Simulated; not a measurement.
# Co2Pr2Al, PBE: a self-consistent calculation at fixed positions

Program: an electronic-structure code (development build), plane waves with its own PAW datasets. The cell is strained, with displaced atoms. It was generated, and needn't be a real material.

## Input

Lengths are in Å, energies in eV and positions fractional. Keys for the starting density, mixing and convergence are left out.

```yaml
crystal:
  lattice:
    - [0.032639, 5.769604, 0.085406]
    - [4.215317, 0.024359, 0.020741]
    - [2.102186, 2.830011, -4.315712]
  atoms:
    - { symbol: Co, position: [0.736394, 0.494121, 0.004377] }
    - { symbol: Co, position: [0.265253, 0.504284, 0.997922] }
    - { symbol: Pr, position: [0.279487, 0.807858, 0.419874] }
    - { symbol: Pr, position: [0.711105, 0.200514, 0.600541] }
    - { symbol: Al, position: [0.004058, 0.001416, 0.994729] }
kpoints:
  mp_grid: { grid: [4, 5, 4], shift: [0.0, 0.0, 0.0] }
magnetization:
  spin_polarized: false
scf:
  occupations: { method: fermi_dirac }
  lower_state_search: "off"
hamiltonian:
  pseudopotentials: { kind: paw }
  xc: pbe
basis:
  ecutwfc: 420
```

## Result

- Free energy: -24659.3124 eV per cell, -4931.8625 eV per atom (its zero depends on the PAW datasets)
- Energy extrapolated to zero smearing: -24658.9051 eV per cell
- Valence electrons: 63
- k-points at the start of the run: 42
- Spin: not polarised

Electrons near each atom are the smooth valence density's integral over a sphere (radii in Å: Co 1.39, Pr 1.40, Al 1.40). The spheres may overlap, only waves up to 11 Å⁻¹ are summed, and the values aren't ionic charges.

| Atom | Electrons |
|---|---|
| Co 1 | 16.52 |
| Co 2 | 16.52 |
| Pr 3 | 10.45 |
| Pr 4 | 10.45 |
| Al 5 | 2.14 |

Long-wave Fourier components of the smooth valence density, as the integral over the cell of the density times exp(-iG·r), in electrons:

| h k l | d, Å | Re | Im |
|---|---|---|---|
| 1 0 0 | 4.881 | -4.93 | -0.15 |
| 1 0 1 | 4.748 | -6.70 | 0.26 |
| 0 0 1 | 4.367 | 16.6 | 0.77 |
| 0 1 0 | 3.811 | -22.0 | -0.28 |
| 0 1 1 | 3.782 | -23.5 | -0.22 |
| 1 1 1 | 3.421 | -9.63 | 0.79 |
| 1 -1 0 | 3.385 | -10.6 | -0.75 |
| 2 0 1 | 2.884 | -13.5 | 0.37 |
| 1 1 0 | 2.727 | 11.4 | 0.02 |
| 1 -1 -1 | 2.688 | 10.5 | 0.99 |
| 1 -1 1 | 2.663 | 8.26 | -0.07 |
| 1 1 2 | 2.660 | 9.80 | -0.98 |
| 1 0 -1 | 2.631 | 3.99 | 0.58 |
| 1 0 2 | 2.568 | 5.85 | -0.65 |

This state isn't known to be the ground state. Spin polarisation was switched off, and a magnetic state may lie much lower.
